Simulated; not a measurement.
# SO2Y2, PBE0: a self-consistent calculation at fixed positions

Program: an electronic-structure code (development build), plane waves with its own PAW datasets. The cell is a known structure type with other elements put in, then strained and with its atoms displaced. It was generated, and needn't be a real material.

## Input

Lengths are in Å, energies in eV and positions fractional. Keys for the starting density, mixing and convergence are left out.

```yaml
crystal:
  lattice:
    - [3.709461, 0.029044, -0.015724]
    - [-1.829577, 3.247689, 0.01559]
    - [-0.027826, 0.015793, 6.82538]
  atoms:
    - { symbol: S, position: [0.981421, 3.5e-05, 0.998987] }
    - { symbol: O, position: [0.340816, 0.643831, 0.617876] }
    - { symbol: O, position: [0.669388, 0.339674, 0.377826] }
    - { symbol: "Y", position: [0.339432, 0.668512, 0.288077] }
    - { symbol: "Y", position: [0.671914, 0.31465, 0.708252] }
kpoints:
  mp_grid: { grid: [3, 3, 2], shift: [0, 0, 0] }
magnetization:
  spin_polarized: false
scf:
  occupations: { method: fermi_dirac }
hamiltonian:
  pseudopotentials: { kind: paw }
  xc: pbe0
basis:
  ecutwfc: 420
```

## Result

The hybrid ran on the mesh above. Its free energy and density were then corrected to a 6×6×3 mesh, by adding the change that a PBE run showed between the two meshes.

- Free energy: -9750.7070 eV per cell, -1950.1414 eV per atom (its zero depends on the PAW datasets)
- Valence electrons: 40
- k-points at the start of the run: 10
- Spin: not polarised

Electrons near each atom are the smooth valence density's integral over a sphere (radii in Å: S 1.32, O 0.95, Y 1.40). The spheres may overlap, only waves up to 11 Å⁻¹ are summed, and the values aren't ionic charges.

| Atom | Electrons |
|---|---|
| S 1 | 5.45 |
| O 2 | 5.80 |
| O 3 | 5.80 |
| Y 4 | 8.96 |
| Y 5 | 8.96 |

Long-wave Fourier components of the smooth valence density, as the integral over the cell of the density times exp(-iG·r), in electrons:

| h k l | d, Å | Re | Im |
|---|---|---|---|
| 0 0 1 | 6.825 | -7.65 | -0.14 |
| 0 0 2 | 3.413 | -6.53 | -0.18 |
| 0 1 0 | 3.262 | -7.65 | -0.57 |
| 1 0 0 | 3.246 | -7.72 | 0.73 |
| 1 -1 0 | 3.203 | -7.17 | 1.25 |
| 0 1 1 | 2.949 | 11.5 | 0.59 |
| 0 1 -1 | 2.938 | 3.81 | 0.00 |
| 1 0 -1 | 2.937 | 10.5 | -0.09 |
| 1 0 1 | 2.926 | 4.08 | 0.34 |
| 1 -1 -1 | 2.910 | 4.14 | 0.16 |
| 1 -1 1 | 2.889 | 9.02 | -0.21 |
| 0 1 2 | 2.364 | 7.02 | 0.46 |
| 1 0 -2 | 2.358 | 7.85 | -0.23 |
| 0 1 -2 | 2.352 | 1.37 | 0.00 |

This state isn't known to be the ground state.
